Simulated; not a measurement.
# Ni8, a composed functional: a self-consistent calculation at fixed positions

Program: an electronic-structure code (development build), plane waves with its own PAW datasets. The cell is disordered. It was generated, and needn't be a real material.

## Input

Lengths are in Å, energies in eV and positions fractional. Keys for the starting density, mixing and convergence are left out.

```yaml
crystal:
  lattice:
    - [4.899089, -0.489493, -0.185491]
    - [-0.047212, 4.390307, 0.352124]
    - [-0.199951, -0.364547, 4.213828]
  atoms:
    - { symbol: Ni, position: [0.258669, 0.770747, 0.553395] }
    - { symbol: Ni, position: [0.074151, 0.157803, 0.765135] }
    - { symbol: Ni, position: [0.036322, 0.722021, 0.071148] }
    - { symbol: Ni, position: [0.718343, 0.885297, 0.437772] }
    - { symbol: Ni, position: [0.70425, 0.396793, 0.593704] }
    - { symbol: Ni, position: [0.600218, 0.775731, 0.926507] }
    - { symbol: Ni, position: [0.360499, 0.414716, 0.208266] }
    - { symbol: Ni, position: [0.76591, 0.267269, 0.096172] }
kpoints:
  mp_grid: { grid: [4, 4, 4], shift: [0.5, 0.0, 0.0] }
magnetization:
  spin_polarized: false
scf:
  occupations: { method: cold, width: 0.0543 }
  lower_state_search: "off"
hamiltonian:
  pseudopotentials: { kind: paw }
  xc:
    exchange: { pbe: { weight: 1.0, kappa: 1.23, mu: 0.1878 } }
    correlation: lda
basis:
  ecutwfc: 420
```

## Result

- Free energy: -46875.0895 eV per cell, -5859.3862 eV per atom (its zero depends on the PAW datasets)
- Energy extrapolated to zero smearing: -46875.0901 eV per cell
- Valence electrons: 144
- k-points at the start of the run: 32
- Spin: not polarised

Electrons near each atom are the smooth valence density's integral over a sphere (radii in Å: Ni 1.38). The spheres may overlap, only waves up to 11 Å⁻¹ are summed, and the values aren't ionic charges.

| Atom | Electrons |
|---|---|
| Ni 1 | 17.96 |
| Ni 2 | 17.89 |
| Ni 3 | 18.04 |
| Ni 4 | 18.25 |
| Ni 5 | 18.18 |
| Ni 6 | 18.26 |
| Ni 7 | 17.96 |
| Ni 8 | 18.31 |

Long-wave Fourier components of the smooth valence density, as its integral over the cell times exp(-iG·r), in electrons:

| h k l | d, Å | Re | Im |
|---|---|---|---|
| 1 0 0 | 4.881 | -0.27 | 17.3 |
| 0 1 0 | 4.376 | -5.48 | 10.6 |
| 0 0 1 | 4.222 | 4.23 | -0.34 |
| 1 -1 0 | 3.459 | 0.18 | 9.50 |
| 1 0 -1 | 3.322 | 7.79 | -6.14 |
| 1 1 0 | 3.089 | 21.9 | -1.22 |
| 1 0 1 | 3.078 | 9.74 | 9.77 |
| 0 1 -1 | 3.061 | -6.21 | -16.5 |
| 0 1 1 | 3.017 | -5.55 | 8.15 |
| 1 -1 -1 | 2.734 | 5.61 | -0.41 |
| 1 -1 1 | 2.621 | 2.90 | 4.09 |
| 1 1 -1 | 2.566 | -47.4 | 2.89 |
| 2 0 0 | 2.441 | -25.6 | -22.2 |
| 1 1 1 | 2.426 | 31.4 | 6.14 |

This state isn't known to be the ground state.
